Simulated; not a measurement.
# Cu7Ni7Sb14, a composed functional: a self-consistent calculation at fixed positions

Program: an electronic-structure code (development build), plane waves with its own PAW datasets. The cell is a slab in vacuum. It was generated, and needn't be a real material.

## Input

Lengths are in Å, energies in eV and positions fractional. Keys for the starting density, mixing and convergence are left out.

```yaml
crystal:
  lattice:
    - [6.521277, 0.0, 0.0]
    - [-0.966936, -3.861772, 0.0]
    - [0.0, 0.0, 27.803496]
  atoms:
    - { symbol: Cu, position: [0.079718, 0.899816, 0.029292] }
    - { symbol: Cu, position: [0.378053, 0.528256, 0.127601] }
    - { symbol: Cu, position: [0.677013, 0.186019, 0.228726] }
    - { symbol: Cu, position: [0.9753, 0.81167, 0.329052] }
    - { symbol: Cu, position: [0.271188, 0.459508, 0.429698] }
    - { symbol: Cu, position: [0.575538, 0.10563, 0.530979] }
    - { symbol: Cu, position: [0.87592, 0.75232, 0.630315] }
    - { symbol: Ni, position: [0.736158, 0.725286, 0.079031] }
    - { symbol: Ni, position: [0.033455, 0.363853, 0.179674] }
    - { symbol: Ni, position: [0.328198, 0.997192, 0.278141] }
    - { symbol: Ni, position: [0.622091, 0.639915, 0.377006] }
    - { symbol: Ni, position: [0.924119, 0.297013, 0.481829] }
    - { symbol: Ni, position: [0.224327, 0.920661, 0.580884] }
    - { symbol: Ni, position: [0.52384, 0.566701, 0.681108] }
    - { symbol: Sb, position: [0.374047, 0.550563, 0.034076] }
    - { symbol: Sb, position: [0.670097, 0.18924, 0.134854] }
    - { symbol: Sb, position: [0.967659, 0.84013, 0.236088] }
    - { symbol: Sb, position: [0.266039, 0.460848, 0.335518] }
    - { symbol: Sb, position: [0.568101, 0.103742, 0.436408] }
    - { symbol: Sb, position: [0.863176, 0.743231, 0.536941] }
    - { symbol: Sb, position: [0.169442, 0.390325, 0.636028] }
    - { symbol: Sb, position: [0.795887, 0.248068, 0.0232] }
    - { symbol: Sb, position: [0.095336, 0.890982, 0.121099] }
    - { symbol: Sb, position: [0.395441, 0.533325, 0.222649] }
    - { symbol: Sb, position: [0.691673, 0.166383, 0.323045] }
    - { symbol: Sb, position: [0.980693, 0.816371, 0.422825] }
    - { symbol: Sb, position: [0.285416, 0.462493, 0.522809] }
    - { symbol: Sb, position: [0.592734, 0.107913, 0.623553] }
kpoints:
  mp_grid: { grid: [3, 5, 1], shift: [0.5, 0.0, 0.0] }
magnetization:
  spin_polarized: false
scf:
  occupations: { method: fermi_dirac, width: 0.1032 }
  lower_state_search: "off"
hamiltonian:
  pseudopotentials: { kind: paw }
  xc: { exchange: { rpw86: 0.46, b88: 0.54 }, correlation: pbe }
basis:
  ecutwfc: 420
```

## Result

- Free energy: -178759.2238 eV per cell, -6384.2580 eV per atom (its zero depends on the PAW datasets)
- Energy extrapolated to zero smearing: -178759.0101 eV per cell
- Valence electrons: 469
- k-points at the start of the run: 8
- Spin: not polarised

Electrons near each atom are the smooth valence density's integral over a sphere (radii in Å: Cu 1.40, Ni 1.38, Sb 1.40). The spheres may overlap, only waves up to 11 Å⁻¹ are summed, and the values aren't ionic charges.

| Atom | Electrons |
|---|---|
| Cu 1 | 18.59 |
| Cu 2 | 18.78 |
| Cu 3 | 18.78 |
| Cu 4 | 18.79 |
| Cu 5 | 18.73 |
| Cu 6 | 18.77 |
| Cu 7 | 18.62 |
| Ni 8 | 18.03 |
| Ni 9 | 17.96 |
| Ni 10 | 18.00 |
| Ni 11 | 18.02 |
| Ni 12 | 18.03 |
| Ni 13 | 18.00 |
| Ni 14 | 17.40 |
| Sb 15 | 13.11 |
| Sb 16 | 13.29 |
| Sb 17 | 13.29 |
| Sb 18 | 13.28 |
| Sb 19 | 13.25 |
| Sb 20 | 13.29 |
| Sb 21 | 13.22 |
| Sb 22 | 13.16 |
| Sb 23 | 13.27 |
| Sb 24 | 13.30 |
| Sb 25 | 13.30 |
| Sb 26 | 13.27 |
| Sb 27 | 13.29 |
| Sb 28 | 13.25 |

Long-wave Fourier components of the smooth valence density, as the integral over the cell of the density times exp(-iG·r), in electrons:

| h k l | d, Å | Re | Im |
|---|---|---|---|
| 0 0 1 | 27.803 | -93.8 | -143 |
| 0 0 2 | 13.902 | 39.8 | -94.7 |
| 0 0 3 | 9.268 | 23.9 | -2.92 |
| 0 0 4 | 6.951 | -20.6 | -26.1 |
| 1 0 0 | 6.326 | 0.59 | 5.58 |
| 1 0 1 | 6.168 | 8.12 | -7.52 |
| 1 0 -1 | 6.168 | 11.2 | 9.79 |
| 1 0 2 | 5.758 | 19.6 | 3.46 |
| 1 0 -2 | 5.758 | 16.9 | 0.77 |
| 0 0 5 | 5.561 | 10.4 | -43.1 |
| 1 0 3 | 5.225 | 5.38 | 10.6 |
| 1 0 -3 | 5.225 | -14.0 | -0.13 |
| 1 0 4 | 4.678 | 4.34 | -8.50 |
| 1 0 -4 | 4.678 | 8.88 | 7.53 |

This state isn't known to be the ground state. Spin polarisation was switched off, and a magnetic state may lie much lower.
